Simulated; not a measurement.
# O6Cu4Sr2, PBE +U: a self-consistent calculation at fixed positions

Program: an electronic-structure code (development build), plane waves with its own PAW datasets. The cell matches entry 4124613 of the Crystallography Open Database, at 0.962 times its volume per atom.

## Input

Lengths are in Å, energies in eV and positions fractional. Keys for the starting density, mixing and convergence are left out.

```yaml
crystal:
  lattice:
    - [3.8807525, 0.0, 0.0]
    - [1.94037625, -5.70711382, -3.44769318]
    - [1.94037625, 5.70711382, -3.44769318]
  atoms:
    - { symbol: O, position: [0.0, 0.5, 0.5] }
    - { symbol: O, position: [0.5, 0.0, 0.0] }
    - { symbol: Cu, position: [0.0, 0.6658, 0.3342] }
    - { symbol: Cu, position: [0.5, 0.1658, 0.8342] }
    - { symbol: Cu, position: [0.0, 0.3342, 0.6658] }
    - { symbol: Cu, position: [0.5, 0.8342, 0.1658] }
    - { symbol: O, position: [0.0, 0.8301, 0.1699] }
    - { symbol: O, position: [0.5, 0.3301, 0.6699] }
    - { symbol: O, position: [0.0, 0.1699, 0.8301] }
    - { symbol: O, position: [0.5, 0.6699, 0.3301] }
    - { symbol: Sr, position: [0.25, 0.75, 0.75] }
    - { symbol: Sr, position: [0.75, 0.25, 0.25] }
kpoints:
  mp_grid: { grid: [5, 3, 3], shift: [0.0, 0.0, 0.0] }
magnetization:
  spin_polarized: true
scf:
  occupations: { method: fermi_dirac }
hamiltonian:
  pseudopotentials: { kind: paw }
  xc: pbe
  hubbard:
    projectors: all-electron-ortho-atomic
    sites: [{ species: Cu, l: d, u: 2.86, j: 0.79 }]
basis:
  ecutwfc: 420
```

## Result

- Free energy: -36992.4395 eV per cell, -3082.7033 eV per atom (its zero depends on the PAW datasets)
- Energy extrapolated to zero smearing: -36992.3751 eV per cell
- Valence electrons: 132
- k-points at the start of the run: 16
- Spin: collinear
- Total spin moment of the cell: about 0.9 μB

Electrons near each atom are the smooth valence density's integral over a sphere (radii in Å: O 0.95, Cu 1.40, Sr 1.40). The spheres may overlap, only waves up to 11 Å⁻¹ are summed, and the values aren't ionic charges. The spin moments are the program's own, from other spheres that don't overlap.

| Atom | Electrons | Spin moment, μB |
|---|---|---|
| O 1 | 5.72 | 0.02 |
| O 2 | 5.72 | 0.02 |
| Cu 3 | 19.34 | 0.16 |
| Cu 4 | 19.34 | 0.16 |
| Cu 5 | 19.34 | 0.16 |
| Cu 6 | 19.34 | 0.16 |
| O 7 | 5.69 | 0.06 |
| O 8 | 5.69 | 0.06 |
| O 9 | 5.69 | 0.06 |
| O 10 | 5.69 | 0.06 |
| Sr 11 | 8.16 | 0.00 |
| Sr 12 | 8.16 | 0.00 |

Long-wave Fourier components of the smooth valence density, as its integral over the cell times exp(-iG·r), in electrons:

| h k l | d, Å | Re | Im |
|---|---|---|---|
| 0 1 -1 | 5.707 | -19.4 | 0.00 |
| 1 0 1 | 3.674 | -20.4 | 0.00 |
| 1 1 0 | 3.674 | -20.4 | 0.00 |
| 0 1 1 | 3.448 | 79.4 | 0.00 |
| 0 0 2 | 2.951 | -37.7 | 0.00 |
| 0 2 0 | 2.951 | -37.7 | 0.00 |
| 0 2 -2 | 2.854 | -19.2 | 0.00 |
| 1 2 -1 | 2.717 | 38.3 | 0.00 |
| 1 -1 2 | 2.717 | 38.3 | 0.00 |
| 1 0 -1 | 2.514 | -34.4 | 0.00 |
| 1 1 2 | 2.514 | -34.4 | 0.00 |
| 1 2 1 | 2.514 | -34.4 | 0.00 |
| 1 -1 0 | 2.514 | -34.4 | 0.00 |
| 0 1 -3 | 2.198 | -30.2 | 0.00 |

This state isn't known to be the ground state.
